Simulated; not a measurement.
# Pb2Li4O6, PBE with spin-orbit coupling: a self-consistent calculation at fixed positions

Program: an electronic-structure code (development build), plane waves with its own PAW datasets. The cell is a known structure type with other elements put in, at an estimated volume. It was generated, and needn't be a real material.

## Input

Lengths are in Å, energies in eV and positions fractional. Keys for the starting density, mixing and convergence are left out.

```yaml
crystal:
  lattice:
    - [5.396514, 0.0, 0.0]
    - [-2.698257, 4.67352, 0.0]
    - [-2.698257, 1.557836, 5.35117]
  atoms:
    - { symbol: Pb, position: [0.0, 0.0, 0.0] }
    - { symbol: Pb, position: [0.5, 0.5, 0.5] }
    - { symbol: Li, position: [0.312, 0.688, 0.936] }
    - { symbol: Li, position: [0.812, 0.188, 0.436] }
    - { symbol: Li, position: [0.169, 0.831, 0.507] }
    - { symbol: Li, position: [0.669, 0.331, 0.007] }
    - { symbol: O, position: [0.8971, 0.7369, 0.7653] }
    - { symbol: O, position: [0.2631, 0.3949, 0.7653] }
    - { symbol: O, position: [0.6051, 0.1029, 0.7653] }
    - { symbol: O, position: [0.7631, 0.6029, 0.2653] }
    - { symbol: O, position: [0.1051, 0.2369, 0.2653] }
    - { symbol: O, position: [0.3971, 0.8949, 0.2653] }
kpoints:
  mp_grid: { grid: [4, 4, 4], shift: [0.0, 0.0, 0.5] }
magnetization:
  noncollinear: true
  spin_orbit: true
scf:
  occupations: { method: fermi_dirac, width: 0.0432 }
hamiltonian:
  pseudopotentials: { kind: paw_fr }
  xc: pbe
basis:
  ecutwfc: 420
```

## Result

- Free energy: -28114.5890 eV per cell, -2342.8824 eV per atom (its zero depends on the PAW datasets)
- Energy extrapolated to zero smearing: -28114.5890 eV per cell
- Valence electrons: 76
- k-points at the start of the run: 10
- Spin: spinor wavefunctions, with every site's spin moment under 0.01 μB

Electrons near each atom are the smooth valence density's integral over a sphere (radii in Å: Pb 1.40, Li 1.40, O 0.95). The spheres may overlap, only waves up to 11 Å⁻¹ are summed, and the values aren't ionic charges.

| Atom | Electrons |
|---|---|
| Pb 1 | 12.15 |
| Pb 2 | 12.15 |
| Li 3 | 2.97 |
| Li 4 | 2.97 |
| Li 5 | 3.05 |
| Li 6 | 3.05 |
| O 7 | 5.62 |
| O 8 | 5.62 |
| O 9 | 5.62 |
| O 10 | 5.62 |
| O 11 | 5.62 |
| O 12 | 5.62 |

Long-wave Fourier components of the smooth valence density, as the integral over the cell of the density times exp(-iG·r), in electrons:

| h k l | d, Å | Re | Im |
|---|---|---|---|
| 1 -1 0 | 4.039 | 15.7 | -1.66 |
| 1 0 -1 | 4.039 | 15.7 | 1.66 |
| 0 1 1 | 4.039 | 15.7 | -1.66 |
| 0 1 -1 | 3.045 | 11.3 | 0.88 |
| 1 0 1 | 3.045 | 11.3 | -0.88 |
| 1 -1 -2 | 3.045 | 11.3 | 0.88 |
| 1 1 0 | 2.698 | 8.01 | 0.00 |
| 2 -1 -1 | 2.698 | 8.01 | 0.00 |
| 1 -2 -1 | 2.698 | 8.01 | 0.00 |
| 0 0 2 | 2.676 | -5.46 | 7.07 |
| 1 1 1 | 2.409 | -19.1 | 1.85 |
| 2 -1 0 | 2.409 | 19.1 | -1.85 |
| 1 1 -1 | 2.409 | 19.1 | 1.85 |
| 1 -2 0 | 2.409 | -19.1 | 1.85 |

This state isn't known to be the ground state.
